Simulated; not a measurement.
# Ba2FeBrO2, a composed functional: a self-consistent calculation at fixed positions

Program: an electronic-structure code (development build), plane waves with its own PAW datasets. The cell is a known structure type with other elements put in, at an estimated volume. It was generated, and needn't be a real material.

## Input

Lengths are in Å, energies in eV and positions fractional. Keys for the starting density, mixing and convergence are left out.

```yaml
crystal:
  lattice:
    - [4.242596, 0.0, 0.0]
    - [-2.121298, 3.674201, 0.0]
    - [-2.121298, 1.224734, 9.717696]
  atoms:
    - { symbol: Ba, position: [0.7475, 0.2525, 0.2425], spin: 0.0 }
    - { symbol: Ba, position: [0.2525, 0.7475, 0.7575], spin: 0.0 }
    - { symbol: Fe, position: [0.5, 0.5, 0.5], spin: 4.0 }
    - { symbol: Br, position: [0.0, 0.0, 0.0], spin: 0.0 }
    - { symbol: O, position: [0.439, 0.561, 0.317], spin: 0.0 }
    - { symbol: O, position: [0.561, 0.439, 0.683], spin: 0.0 }
kpoints:
  mp_grid: { grid: [3, 3, 1], shift: [0, 0, 0] }
magnetization:
  spin_polarized: true
scf:
  occupations: { method: fermi_dirac }
hamiltonian:
  pseudopotentials: { kind: paw }
  xc: { preset: r2scan0, exx: 0.365 }
basis:
  ecutwfc: 500
```

## Result

The hybrid ran on the mesh above. Its free energy and density were then corrected to a 5×5×2 mesh, by adding the change that an r2SCAN run showed between the two meshes.

- Free energy: -20349.6057 eV per cell, -3391.6010 eV per atom (its zero depends on the PAW datasets)
- Valence electrons: 55
- k-points at the start of the run: 4
- Spin: collinear
- Total spin moment of the cell: about 3.0 μB

Electrons near each atom are the smooth valence density's integral over a sphere (radii in Å: Ba 1.40, Fe 1.40, Br 1.40, O 0.95). The spheres may overlap, only waves up to 11 Å⁻¹ are summed, and the values aren't ionic charges. The spin moments are the program's own, from other spheres that don't overlap.

| Atom | Electrons | Spin moment, μB |
|---|---|---|
| Ba 1 | 7.39 | -0.01 |
| Ba 2 | 7.39 | -0.01 |
| Fe 3 | 16.21 | 2.74 |
| Br 4 | 6.17 | 0.00 |
| O 5 | 5.79 | 0.04 |
| O 6 | 5.79 | 0.04 |

Long-wave Fourier components of the smooth valence density, as its integral over the cell times exp(-iG·r), in electrons:

| h k l | d, Å | Re | Im |
|---|---|---|---|
| 0 0 1 | 9.718 | -13.0 | 0.00 |
| 0 0 2 | 4.859 | -1.05 | 0.00 |
| 0 1 0 | 3.645 | -18.3 | 0.00 |
| 1 -1 -1 | 3.645 | -18.3 | 0.00 |
| 1 0 0 | 3.645 | -18.3 | 0.00 |
| 1 -1 0 | 3.563 | 14.4 | 0.00 |
| 0 1 1 | 3.563 | 14.4 | 0.00 |
| 1 0 -1 | 3.563 | 14.4 | 0.00 |
| 0 1 -1 | 3.281 | 23.6 | 0.00 |
| 1 -1 -2 | 3.281 | 23.6 | 0.00 |
| 1 0 1 | 3.281 | 23.6 | 0.00 |
| 0 0 3 | 3.239 | -0.54 | 0.00 |
| 0 1 2 | 3.108 | -5.80 | 0.00 |
| 1 -1 1 | 3.108 | -5.78 | 0.00 |

This state isn't known to be the ground state. A hybrid can settle in a wrong state on a partly filled d or f shell, so these values are doubtful.
